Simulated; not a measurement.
# GeLiAl, r2SCAN: a self-consistent calculation at fixed positions

Program: an electronic-structure code (development build), plane waves with its own PAW datasets. The cell matches entry 2014790 of the Crystallography Open Database, at 1.017 times its volume per atom.

## Input

Lengths are in Å, energies in eV and positions fractional. Keys for the starting density, mixing and convergence are left out.

```yaml
crystal:
  lattice:
    - [0.0, 3.00579885, 3.00579885]
    - [3.00579885, 0.0, 3.00579885]
    - [3.00579885, 3.00579885, 0.0]
  atoms:
    - { symbol: Ge, position: [0.5, 0.5, 0.5] }
    - { symbol: Li, position: [0.75, 0.75, 0.75] }
    - { symbol: Al, position: [0.25, 0.25, 0.25] }
kpoints:
  mp_grid: { grid: [5, 5, 5], shift: [0.0, 0.0, 0.0] }
magnetization:
  spin_polarized: false
scf:
  occupations: { method: gaussian, width: 0.1549 }
  lower_state_search: "off"
hamiltonian:
  pseudopotentials: { kind: paw }
  xc: r2scan
basis:
  ecutwfc: 500
```

## Result

- Free energy: -5049.4717 eV per cell, -1683.1572 eV per atom (its zero depends on the PAW datasets)
- Energy extrapolated to zero smearing: -5049.4716 eV per cell
- Valence electrons: 20
- k-points at the start of the run: 10
- Spin: not polarised

Electrons near each atom are the smooth valence density's integral over a sphere (radii in Å: Ge 1.40, Li 1.40, Al 1.40). The spheres may overlap, only waves up to 11 Å⁻¹ are summed, and the values aren't ionic charges.

| Atom | Electrons |
|---|---|
| Ge 1 | 13.24 |
| Li 2 | 2.88 |
| Al 3 | 2.05 |

Long-wave Fourier components of the smooth valence density, as its integral over the cell times exp(-iG·r), in electrons:

| h k l | d, Å | Re | Im |
|---|---|---|---|
| 0 1 0 | 3.471 | -10.6 | 1.19 |
| 1 0 0 | 3.471 | -10.6 | 1.19 |
| 0 0 1 | 3.471 | -10.6 | 1.19 |
| 1 1 1 | 3.471 | -10.6 | -1.19 |
| 0 1 1 | 3.006 | 7.44 | 0.00 |
| 1 0 1 | 3.006 | 7.44 | 0.00 |
| 1 1 0 | 3.006 | 7.44 | 0.00 |
| 1 -1 0 | 2.125 | 9.03 | 0.00 |
| 0 1 -1 | 2.125 | 9.03 | 0.00 |
| 1 0 -1 | 2.125 | 9.03 | 0.00 |
| 1 2 1 | 2.125 | 9.03 | 0.00 |
| 2 1 1 | 2.125 | 9.03 | 0.00 |
| 1 1 2 | 2.125 | 9.03 | 0.00 |
| 0 2 1 | 1.813 | -6.59 | -1.59 |

This state isn't known to be the ground state.
